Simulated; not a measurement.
# Sr4Te3, r2SCAN: a self-consistent calculation at fixed positions

Program: an electronic-structure code (development build), plane waves with its own PAW datasets. The cell is a crystal's, with a point defect. It was generated, and needn't be a real material.

## Input

Lengths are in Å, energies in eV and positions fractional. Keys for the starting density, mixing and convergence are left out.

```yaml
crystal:
  lattice:
    - [-3.289432, 0.00518, 3.311757]
    - [3.235148, -6.497865, 3.247114]
    - [3.292998, 6.566073, 3.325681]
  atoms:
    - { symbol: Sr, position: [0.973308, 0.008394, 0.018085] }
    - { symbol: Sr, position: [0.923663, 0.47091, 0.479464] }
    - { symbol: Sr, position: [0.464878, 0.976829, 0.480228] }
    - { symbol: Sr, position: [0.529835, 0.480784, 0.980736] }
    - { symbol: Te, position: [0.964379, 0.26529, 0.797002] }
    - { symbol: Te, position: [0.982455, 0.745305, 0.24215] }
    - { symbol: Te, position: [0.499509, 0.235879, 0.2441] }
kpoints:
  mp_grid: { grid: [4, 3, 3], shift: [0.0, 0.5, 0.5] }
magnetization:
  spin_polarized: false
scf:
  occupations: { method: gaussian, width: 0.026 }
  lower_state_search: "off"
hamiltonian:
  pseudopotentials: { kind: paw }
  xc: r2scan
basis:
  ecutwfc: 500
```

## Result

- Free energy: -35215.2146 eV per cell, -5030.7449 eV per atom (its zero depends on the PAW datasets)
- Energy extrapolated to zero smearing: -35215.2139 eV per cell
- Valence electrons: 88
- k-points at the start of the run: 19
- Spin: not polarised

Electrons near each atom are the smooth valence density's integral over a sphere (radii in Å: Sr 1.40, Te 1.40). The spheres may overlap, only waves up to 11 Å⁻¹ are summed, and the values aren't ionic charges.

| Atom | Electrons |
|---|---|
| Sr 1 | 8.04 |
| Sr 2 | 8.00 |
| Sr 3 | 7.98 |
| Sr 4 | 8.10 |
| Te 5 | 14.33 |
| Te 6 | 14.28 |
| Te 7 | 14.34 |

Long-wave Fourier components of the smooth valence density, as its integral over the cell times exp(-iG·r), in electrons:

| h k l | d, Å | Re | Im |
|---|---|---|---|
| 0 0 1 | 7.609 | 5.59 | -17.2 |
| 0 1 0 | 7.504 | -0.47 | -16.1 |
| 0 1 -1 | 6.531 | -13.8 | -1.06 |
| 1 0 0 | 4.668 | 11.6 | 8.23 |
| 0 1 1 | 4.631 | 11.6 | -7.98 |
| 1 0 1 | 3.991 | 3.02 | 11.0 |
| 1 1 0 | 3.971 | 0.55 | 5.91 |
| 1 0 -1 | 3.967 | 5.04 | -7.98 |
| 0 1 -2 | 3.963 | -6.66 | 11.7 |
| 1 -1 0 | 3.956 | -3.88 | -14.8 |
| 0 2 -1 | 3.918 | 0.77 | -13.0 |
| 0 0 2 | 3.804 | -9.59 | 7.39 |
| 1 -1 1 | 3.801 | -11.5 | 1.88 |
| 1 1 -1 | 3.794 | -11.0 | -1.76 |

This state isn't known to be the ground state.
